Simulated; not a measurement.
# Te2O4Eu4AuF5Bi, PBE: a self-consistent calculation at fixed positions

Program: an electronic-structure code (development build), plane waves with its own PAW datasets. The cell is a stack of two films. It was generated, and needn't be a real material.

## Input

Lengths are in Å, energies in eV and positions fractional. Keys for the starting density, mixing and convergence are left out.

```yaml
crystal:
  lattice:
    - [3.992486, -0.016676, 0.011778]
    - [-1.479528, 6.143631, 0.036498]
    - [0.038138, 0.084242, 12.791987]
  atoms:
    - { symbol: Te, position: [0.467995, 0.209241, 0.15467] }
    - { symbol: Te, position: [0.555997, 0.38952, 0.473774] }
    - { symbol: O, position: [0.731542, 0.754457, 0.231192] }
    - { symbol: O, position: [0.830743, 0.928081, 0.552785] }
    - { symbol: O, position: [0.200528, 0.655342, 0.073456] }
    - { symbol: O, position: [0.279243, 0.832163, 0.389234] }
    - { symbol: Eu, position: [0.768095, 0.816995, 0.053232] }
    - { symbol: Eu, position: [0.856656, 0.996382, 0.365928] }
    - { symbol: Eu, position: [0.164109, 0.598106, 0.265794] }
    - { symbol: Eu, position: [0.249308, 0.759716, 0.573778] }
    - { symbol: Au, position: [0.568136, 0.803494, 0.854704] }
    - { symbol: F, position: [0.261255, 0.917924, 0.950409] }
    - { symbol: F, position: [0.880294, 0.680347, 0.753817] }
    - { symbol: F, position: [0.256445, 0.312656, 0.675808] }
    - { symbol: F, position: [0.383862, 0.482689, 0.910812] }
    - { symbol: F, position: [0.735237, 0.122533, 0.805488] }
    - { symbol: Bi, position: [0.768066, 0.309491, 0.666269] }
kpoints:
  mp_grid: { grid: [5, 3, 2], shift: [0.0, 0.0, 0.0] }
magnetization:
  spin_polarized: false
scf:
  occupations: { method: fermi_dirac }
  lower_state_search: "off"
hamiltonian:
  pseudopotentials: { kind: paw }
  xc: pbe
basis:
  ecutwfc: 420
```

## Result

- Free energy: -80865.0041 eV per cell, -4756.7649 eV per atom (its zero depends on the PAW datasets)
- Energy extrapolated to zero smearing: -80863.4630 eV per cell
- Valence electrons: 193
- k-points at the start of the run: 16
- Spin: not polarised

Electrons near each atom are the smooth valence density's integral over a sphere (radii in Å: Te 1.40, O 0.95, Eu 1.40, Au 1.40, F 0.96, Bi 1.40). The spheres may overlap, only waves up to 11 Å⁻¹ are summed, and the values aren't ionic charges.

| Atom | Electrons |
|---|---|
| Te 1 | 14.04 |
| Te 2 | 14.29 |
| O 3 | 5.70 |
| O 4 | 5.62 |
| O 5 | 5.57 |
| O 6 | 5.73 |
| Eu 7 | 14.87 |
| Eu 8 | 14.86 |
| Eu 9 | 14.90 |
| Eu 10 | 14.84 |
| Au 11 | 18.03 |
| F 12 | 6.74 |
| F 13 | 6.67 |
| F 14 | 6.87 |
| F 15 | 6.61 |
| F 16 | 6.72 |
| Bi 17 | 13.10 |

Long-wave Fourier components of the smooth valence density, as its integral over the cell times exp(-iG·r), in electrons:

| h k l | d, Å | Re | Im |
|---|---|---|---|
| 0 0 1 | 12.791 | -6.27 | 0.15 |
| 0 0 2 | 6.396 | -1.93 | -0.94 |
| 0 1 0 | 6.137 | 6.51 | 33.4 |
| 0 1 1 | 5.562 | 11.5 | 14.6 |
| 0 1 -1 | 5.505 | 2.08 | 19.5 |
| 0 1 2 | 4.458 | -8.59 | 24.2 |
| 0 1 -2 | 4.399 | 25.0 | -1.97 |
| 0 0 3 | 4.264 | -5.40 | 4.58 |
| 1 0 0 | 3.877 | -17.6 | 9.91 |
| 1 0 1 | 3.720 | -22.8 | -6.12 |
| 1 0 -1 | 3.702 | -2.16 | 8.01 |
| 1 -1 0 | 3.700 | -2.59 | 8.42 |
| 1 -1 1 | 3.555 | 1.21 | 3.61 |
| 1 -1 -1 | 3.554 | 16.0 | 13.4 |

This state isn't known to be the ground state.
